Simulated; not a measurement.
# TeCe2N2, PBEsol: a self-consistent calculation at fixed positions

Program: an electronic-structure code (development build), plane waves with its own PAW datasets. The cell is a known structure type with other elements put in, at an estimated volume. It was generated, and needn't be a real material.

## Input

Lengths are in Å, energies in eV and positions fractional. Keys for the starting density, mixing and convergence are left out.

```yaml
crystal:
  lattice:
    - [0.0, 4.085558, 0.0]
    - [4.085558, 0.0, 0.0]
    - [2.042779, 2.042779, -6.479619]
  atoms:
    - { symbol: Te, position: [0.0, 0.0, 0.0] }
    - { symbol: Ce, position: [0.34138, 0.34138, 0.31724] }
    - { symbol: Ce, position: [0.65862, 0.65862, 0.68276] }
    - { symbol: "N", position: [0.25, 0.75, 0.5] }
    - { symbol: "N", position: [0.75, 0.25, 0.5] }
kpoints:
  mp_grid: { grid: [5, 5, 3], shift: [0.0, 0.0, 0.0] }
magnetization:
  spin_polarized: false
scf:
  occupations: { method: fermi_dirac }
  lower_state_search: "off"
hamiltonian:
  pseudopotentials: { kind: paw }
  xc: pbesol
basis:
  ecutwfc: 420
```

## Result

- Free energy: -20635.6969 eV per cell, -4127.1394 eV per atom (its zero depends on the PAW datasets)
- Energy extrapolated to zero smearing: -20635.6841 eV per cell
- Valence electrons: 50
- k-points at the start of the run: 24
- Spin: not polarised

Electrons near each atom are the smooth valence density's integral over a sphere (radii in Å: Te 1.40, Ce 1.40, N 1.02). The spheres may overlap, only waves up to 11 Å⁻¹ are summed, and the values aren't ionic charges.

| Atom | Electrons |
|---|---|
| Te 1 | 14.12 |
| Ce 2 | 9.41 |
| Ce 3 | 9.41 |
| N 4 | 4.77 |
| N 5 | 4.77 |

Long-wave Fourier components of the smooth valence density, as its integral over the cell times exp(-iG·r), in electrons:

| h k l | d, Å | Re | Im |
|---|---|---|---|
| 0 0 1 | 6.480 | -3.20 | 0.00 |
| 0 1 0 | 3.897 | 4.44 | 0.00 |
| 0 1 1 | 3.897 | 4.44 | 0.00 |
| 1 0 0 | 3.897 | 4.44 | 0.00 |
| 1 0 1 | 3.897 | 4.44 | 0.00 |
| 0 0 2 | 3.240 | 10.6 | 0.00 |
| 0 1 2 | 2.968 | 18.2 | 0.00 |
| 0 1 -1 | 2.968 | 18.2 | 0.00 |
| 1 0 2 | 2.968 | 18.2 | 0.00 |
| 1 0 -1 | 2.968 | 18.2 | 0.00 |
| 1 1 1 | 2.889 | 10.8 | 0.00 |
| 1 -1 0 | 2.889 | 10.8 | 0.00 |
| 1 1 0 | 2.639 | 11.4 | 0.00 |
| 1 1 2 | 2.639 | 11.4 | 0.00 |

This state isn't known to be the ground state.
